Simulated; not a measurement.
# N4Sb2Th4, r2SCAN: a self-consistent calculation at fixed positions

Program: an electronic-structure code (development build), plane waves with its own PAW datasets. The cell is strained, with displaced atoms. It was generated, and needn't be a real material.

## Input

Lengths are in Å, energies in eV and positions fractional. Keys for the starting density, mixing and convergence are left out.

```yaml
crystal:
  lattice:
    - [0.058407, 7.931811, 0.063965]
    - [4.01614, 0.029204, 0.054292]
    - [1.931694, 1.943961, -7.055413]
  atoms:
    - { symbol: "N", position: [0.124591, 0.700575, 0.506325] }
    - { symbol: "N", position: [0.644907, 0.770903, 0.504159] }
    - { symbol: "N", position: [0.379781, 0.246529, 0.515133] }
    - { symbol: "N", position: [0.869068, 0.238063, 0.509209] }
    - { symbol: Sb, position: [0.986034, 0.072462, 0.992855] }
    - { symbol: Sb, position: [0.515185, 0.985365, 0.984317] }
    - { symbol: Th, position: [0.172981, 0.327891, 0.328753] }
    - { symbol: Th, position: [0.661241, 0.31959, 0.304549] }
    - { symbol: Th, position: [0.340582, 0.676219, 0.674489] }
    - { symbol: Th, position: [0.819571, 0.650716, 0.674967] }
kpoints:
  mp_grid: { grid: [3, 5, 3], shift: [0.0, 0.5, 0.0] }
magnetization:
  spin_polarized: false
scf:
  occupations: { method: fermi_dirac }
  lower_state_search: "off"
hamiltonian:
  pseudopotentials: { kind: paw }
  xc: r2scan
basis:
  ecutwfc: 500
```

## Result

- Free energy: -67531.4459 eV per cell, -6753.1446 eV per atom (its zero depends on the PAW datasets)
- Energy extrapolated to zero smearing: -67531.3793 eV per cell
- Valence electrons: 98
- k-points at the start of the run: 23
- Spin: not polarised

Electrons near each atom are the smooth valence density's integral over a sphere (radii in Å: N 1.02, Sb 1.40, Th 1.40). The spheres may overlap, only waves up to 11 Å⁻¹ are summed, and the values aren't ionic charges.

| Atom | Electrons |
|---|---|
| N 1 | 5.00 |
| N 2 | 5.07 |
| N 3 | 5.04 |
| N 4 | 4.95 |
| Sb 5 | 13.09 |
| Sb 6 | 13.15 |
| Th 7 | 8.64 |
| Th 8 | 8.56 |
| Th 9 | 8.67 |
| Th 10 | 8.84 |

Long-wave Fourier components of the smooth valence density, as its integral over the cell times exp(-iG·r), in electrons:

| h k l | d, Å | Re | Im |
|---|---|---|---|
| 1 0 0 | 7.668 | -1.49 | 3.45 |
| 0 0 1 | 7.096 | -8.81 | 2.66 |
| 1 0 1 | 6.032 | -0.52 | 1.77 |
| 1 0 -1 | 4.650 | 0.18 | 3.11 |
| 0 1 0 | 3.890 | 8.94 | -4.42 |
| 0 1 1 | 3.837 | 7.79 | -3.06 |
| 2 0 0 | 3.834 | 8.08 | -0.26 |
| 2 0 1 | 3.804 | 9.40 | 0.59 |
| 1 0 2 | 3.588 | 2.30 | 1.11 |
| 1 1 1 | 3.561 | 3.31 | -6.06 |
| 0 0 2 | 3.548 | 23.2 | 0.29 |
| 1 -1 0 | 3.541 | -2.11 | 7.97 |
| 1 1 0 | 3.402 | -1.97 | -2.51 |
| 1 -1 -1 | 3.315 | -0.29 | 5.87 |

This state isn't known to be the ground state.
